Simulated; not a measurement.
# Mg4Sr4, a composed functional: a self-consistent calculation at fixed positions

Program: an electronic-structure code (development build), plane waves with its own PAW datasets. The cell is strained, with displaced atoms. It was generated, and needn't be a real material.

## Input

Lengths are in Å, energies in eV and positions fractional. Keys for the starting density, mixing and convergence are left out.

```yaml
crystal:
  lattice:
    - [7.956996, 4.038289, -0.011198]
    - [0.092143, 7.892293, -0.044068]
    - [0.005418, -0.022034, 3.869458]
  atoms:
    - { symbol: Mg, position: [0.00128, 0.992748, 0.997729] }
    - { symbol: Mg, position: [0.00244, 0.495134, 0.990053] }
    - { symbol: Mg, position: [0.49914, 0.264565, 0.989559] }
    - { symbol: Mg, position: [0.502575, 0.748527, 0.006533] }
    - { symbol: Sr, position: [0.238015, 0.125993, 0.478434] }
    - { symbol: Sr, position: [0.255769, 0.637327, 0.496504] }
    - { symbol: Sr, position: [0.752956, 0.382709, 0.524789] }
    - { symbol: Sr, position: [0.74, 0.881416, 0.508868] }
kpoints:
  mp_grid: { grid: [3, 3, 5], shift: [0.5, 0.5, 0.0] }
magnetization:
  spin_polarized: false
scf:
  occupations: { method: gaussian, width: 0.0294 }
  lower_state_search: "off"
hamiltonian:
  pseudopotentials: { kind: paw }
  xc: { exchange: r2scan, correlation: pbesol }
basis:
  ecutwfc: 500
```

## Result

- Free energy: -21959.9941 eV per cell, -2744.9993 eV per atom (its zero depends on the PAW datasets)
- Energy extrapolated to zero smearing: -21959.9935 eV per cell
- Valence electrons: 80
- k-points at the start of the run: 23
- Spin: not polarised

Electrons near each atom are the smooth valence density's integral over a sphere (radii in Å: Mg 1.40, Sr 1.40). The spheres may overlap, only waves up to 11 Å⁻¹ are summed, and the values aren't ionic charges.

| Atom | Electrons |
|---|---|
| Mg 1 | 8.91 |
| Mg 2 | 8.89 |
| Mg 3 | 8.88 |
| Mg 4 | 8.92 |
| Sr 5 | 8.07 |
| Sr 6 | 8.08 |
| Sr 7 | 8.08 |
| Sr 8 | 8.06 |

Long-wave Fourier components of the smooth valence density, as its integral over the cell times exp(-iG·r), in electrons:

| h k l | d, Å | Re | Im |
|---|---|---|---|
| 1 0 0 | 7.909 | -0.04 | -0.11 |
| 1 1 0 | 7.128 | 1.25 | -1.48 |
| 0 1 0 | 6.996 | -0.54 | 0.64 |
| 2 1 0 | 4.432 | -1.06 | -1.88 |
| 1 -1 0 | 4.338 | 0.82 | 0.48 |
| 2 0 0 | 3.955 | 7.86 | -1.54 |
| 1 2 0 | 3.945 | 7.76 | 1.21 |
| 0 0 1 | 3.869 | 7.97 | 1.12 |
| 2 2 0 | 3.564 | 0.09 | 2.08 |
| 0 2 0 | 3.498 | 0.13 | 2.42 |
| 1 0 1 | 3.480 | -1.89 | 0.26 |
| 1 0 -1 | 3.472 | 1.97 | -0.42 |
| 1 1 -1 | 3.413 | 1.13 | 0.65 |
| 0 1 -1 | 3.402 | -1.73 | 1.01 |

This state isn't known to be the ground state.
